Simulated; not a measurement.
# Tb4As4, PBE: a self-consistent calculation at fixed positions

Program: an electronic-structure code (development build), plane waves with its own PAW datasets. The cell is strained, with displaced atoms. It was generated, and needn't be a real material.

## Input

Lengths are in Å, energies in eV and positions fractional. Keys for the starting density, mixing and convergence are left out.

```yaml
crystal:
  lattice:
    - [-5.978075, 0.070884, -0.00271]
    - [0.00271, 0.006704, 5.939017]
    - [2.919508, 5.992543, 2.977567]
  atoms:
    - { symbol: Tb, position: [0.785531, 0.240958, 0.528489] }
    - { symbol: Tb, position: [0.250197, 0.776251, 0.493744] }
    - { symbol: Tb, position: [0.014718, 0.46259, 0.022603] }
    - { symbol: Tb, position: [0.480583, 0.985842, 0.982802] }
    - { symbol: As, position: [0.973662, 0.992714, 0.983421] }
    - { symbol: As, position: [0.469216, 0.49873, 0.943492] }
    - { symbol: As, position: [0.800606, 0.733564, 0.514478] }
    - { symbol: As, position: [0.260141, 0.250148, 0.486204] }
kpoints:
  mp_grid: { grid: [4, 4, 3], shift: [0.5, 0.5, 0.5] }
magnetization:
  spin_polarized: false
scf:
  occupations: { method: fermi_dirac }
  lower_state_search: "off"
hamiltonian:
  pseudopotentials: { kind: paw }
  xc: pbe
basis:
  ecutwfc: 420
```

## Result

- Free energy: -59189.3567 eV per cell, -7398.6696 eV per atom (its zero depends on the PAW datasets)
- Energy extrapolated to zero smearing: -59187.7141 eV per cell
- Valence electrons: 136
- k-points at the start of the run: 24
- Spin: not polarised

Electrons near each atom are the smooth valence density's integral over a sphere (radii in Å: Tb 1.40, As 1.40). The spheres may overlap, only waves up to 11 Å⁻¹ are summed, and the values aren't ionic charges.

| Atom | Electrons |
|---|---|
| Tb 1 | 16.81 |
| Tb 2 | 16.88 |
| Tb 3 | 16.82 |
| Tb 4 | 16.78 |
| As 5 | 14.18 |
| As 6 | 14.11 |
| As 7 | 14.09 |
| As 8 | 14.19 |

Long-wave Fourier components of the smooth valence density, as its integral over the cell times exp(-iG·r), in electrons:

| h k l | d, Å | Re | Im |
|---|---|---|---|
| 0 0 1 | 6.023 | -0.81 | 7.92 |
| 1 0 0 | 5.405 | 6.92 | -4.80 |
| 0 1 1 | 5.332 | -0.56 | -1.14 |
| 0 1 0 | 5.322 | 2.47 | -2.03 |
| 1 0 -1 | 5.304 | -0.91 | 3.71 |
| 1 -1 -1 | 4.215 | 0.74 | 7.99 |
| 1 1 0 | 4.211 | -0.13 | -1.40 |
| 1 1 1 | 3.481 | -8.35 | 8.20 |
| 1 -1 0 | 3.478 | -7.03 | 3.33 |
| 1 -1 -2 | 3.429 | -8.89 | -10.9 |
| 1 1 -1 | 3.422 | -6.62 | -5.99 |
| 1 0 1 | 3.370 | -8.85 | -6.71 |
| 0 1 2 | 3.330 | 1.86 | 0.63 |
| 0 1 -1 | 3.323 | -0.90 | -1.74 |

This state isn't known to be the ground state.
